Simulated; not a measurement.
# Pt3S4Cs2, a composed functional: a self-consistent calculation at fixed positions

Program: an electronic-structure code (development build), plane waves with its own PAW datasets. The cell is strained, with displaced atoms. It was generated, and needn't be a real material.

## Input

Lengths are in Å, energies in eV and positions fractional. Keys for the starting density, mixing and convergence are left out.

```yaml
crystal:
  lattice:
    - [-5.476794, -0.034274, 3.259638]
    - [5.516039, -0.017466, 3.326336]
    - [0.030147, 7.085328, 3.237927]
  atoms:
    - { symbol: Pt, position: [0.997215, 0.986644, 0.002562] }
    - { symbol: S, position: [0.717498, 0.053516, 0.229908] }
    - { symbol: S, position: [0.280918, 0.951544, 0.76723] }
    - { symbol: S, position: [0.952117, 0.284275, 0.77054] }
    - { symbol: S, position: [0.039166, 0.714812, 0.234692] }
    - { symbol: Pt, position: [0.010935, 0.497983, 0.996455] }
    - { symbol: Pt, position: [0.499751, 0.004414, 0.003044] }
    - { symbol: Cs, position: [0.653899, 0.65257, 0.690022] }
    - { symbol: Cs, position: [0.343532, 0.344303, 0.307622] }
kpoints:
  mp_grid: { grid: [4, 4, 3], shift: [0.5, 0.0, 0.0] }
magnetization:
  spin_polarized: false
scf:
  occupations: { method: fermi_dirac }
  lower_state_search: "off"
hamiltonian:
  pseudopotentials: { kind: paw }
  xc:
    exchange: { pbe: { weight: 1.0, kappa: 1.055, mu: 0.1725 } }
    correlation: pbe
basis:
  ecutwfc: 420
```

## Result

- Free energy: -52194.1923 eV per cell, -5799.3547 eV per atom (its zero depends on the PAW datasets)
- Energy extrapolated to zero smearing: -52194.1883 eV per cell
- Valence electrons: 96
- k-points at the start of the run: 24
- Spin: not polarised

Electrons near each atom are the smooth valence density's integral over a sphere (radii in Å: Pt 1.40, S 1.32, Cs 1.40). The spheres may overlap, only waves up to 11 Å⁻¹ are summed, and the values aren't ionic charges.

| Atom | Electrons |
|---|---|
| Pt 1 | 16.96 |
| S 2 | 5.27 |
| S 3 | 5.28 |
| S 4 | 5.27 |
| S 5 | 5.28 |
| Pt 6 | 16.86 |
| Pt 7 | 16.85 |
| Cs 8 | 6.69 |
| Cs 9 | 6.69 |

Long-wave Fourier components of the smooth valence density, as the integral over the cell of the density times exp(-iG·r), in electrons:

| h k l | d, Å | Re | Im |
|---|---|---|---|
| 0 0 1 | 7.111 | 46.3 | -0.26 |
| 1 -1 0 | 5.496 | -12.1 | -0.46 |
| 0 1 0 | 5.296 | 15.0 | 0.45 |
| 1 0 0 | 5.253 | 15.3 | -0.62 |
| 0 1 1 | 5.253 | 15.1 | -0.43 |
| 1 0 1 | 5.199 | 15.4 | -0.42 |
| 1 -1 -1 | 4.355 | -18.3 | 0.30 |
| 1 -1 1 | 4.342 | -18.5 | -0.34 |
| 0 1 -1 | 3.661 | 16.7 | 1.10 |
| 1 0 -1 | 3.650 | 16.3 | -0.85 |
| 0 1 2 | 3.618 | 16.6 | -0.81 |
| 1 0 2 | 3.597 | 16.4 | 0.26 |
| 0 0 2 | 3.555 | 18.4 | -0.31 |
| 1 1 1 | 3.292 | 7.11 | 2.18 |

This state isn't known to be the ground state.
